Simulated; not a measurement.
# Y2As2H, r2SCAN: a self-consistent calculation at fixed positions

Program: an electronic-structure code (development build), plane waves with its own PAW datasets. The cell is a crystal's, with a point defect. It was generated, and needn't be a real material.

## Input

Lengths are in Å, energies in eV and positions fractional. Keys for the starting density, mixing and convergence are left out.

```yaml
crystal:
  lattice:
    - [-2.926326, 0.000753, 2.920933]
    - [3.069118, -0.120519, 3.063724]
    - [-0.121272, 5.655875, -0.119765]
  atoms:
    - { symbol: "Y", position: [0.98503, 0.977283, 0.492236] }
    - { symbol: "Y", position: [0.470921, 0.494422, 0.008495] }
    - { symbol: As, position: [0.985473, 0.994659, 0.987233] }
    - { symbol: As, position: [0.498732, 0.516539, 0.487369] }
    - { symbol: H, position: [0.492938, 0.988307, 0.250005] }
kpoints:
  mp_grid: { grid: [4, 4, 3], shift: [0.0, 0.5, 0.5] }
magnetization:
  spin_polarized: false
scf:
  occupations: { method: fermi_dirac }
  lower_state_search: "off"
hamiltonian:
  pseudopotentials: { kind: paw }
  xc: r2scan
basis:
  ecutwfc: 500
```

## Result

- Free energy: -17470.1511 eV per cell, -3494.0302 eV per atom (its zero depends on the PAW datasets)
- Energy extrapolated to zero smearing: -17470.1156 eV per cell
- Valence electrons: 53
- k-points at the start of the run: 24
- Spin: not polarised

Electrons near each atom are the smooth valence density's integral over a sphere (radii in Å: Y 1.40, As 1.40, H 0.66). The spheres may overlap, only waves up to 11 Å⁻¹ are summed, and the values aren't ionic charges.

| Atom | Electrons |
|---|---|
| Y 1 | 8.83 |
| Y 2 | 8.81 |
| As 3 | 14.26 |
| As 4 | 14.28 |
| H 5 | 0.57 |

Long-wave Fourier components of the smooth valence density, as its integral over the cell times exp(-iG·r), in electrons:

| h k l | d, Å | Re | Im |
|---|---|---|---|
| 0 0 1 | 5.649 | -0.02 | -1.75 |
| 0 1 0 | 4.331 | 0.83 | 2.56 |
| 1 0 0 | 4.135 | -0.80 | 0.35 |
| 0 1 -1 | 3.537 | 9.91 | -2.97 |
| 0 1 1 | 3.345 | 10.1 | -0.77 |
| 1 0 1 | 3.337 | 9.90 | 1.94 |
| 1 0 -1 | 3.336 | 10.2 | -3.02 |
| 1 -1 0 | 2.993 | 29.8 | 2.25 |
| 1 1 0 | 2.988 | 29.5 | 2.54 |
| 0 0 2 | 2.825 | 28.0 | 3.07 |
| 1 -1 1 | 2.690 | 0.09 | 0.54 |
| 1 1 -1 | 2.686 | 0.14 | 1.80 |
| 1 -1 -1 | 2.602 | -0.10 | 0.21 |
| 1 1 1 | 2.599 | -0.15 | 2.06 |

This state isn't known to be the ground state.
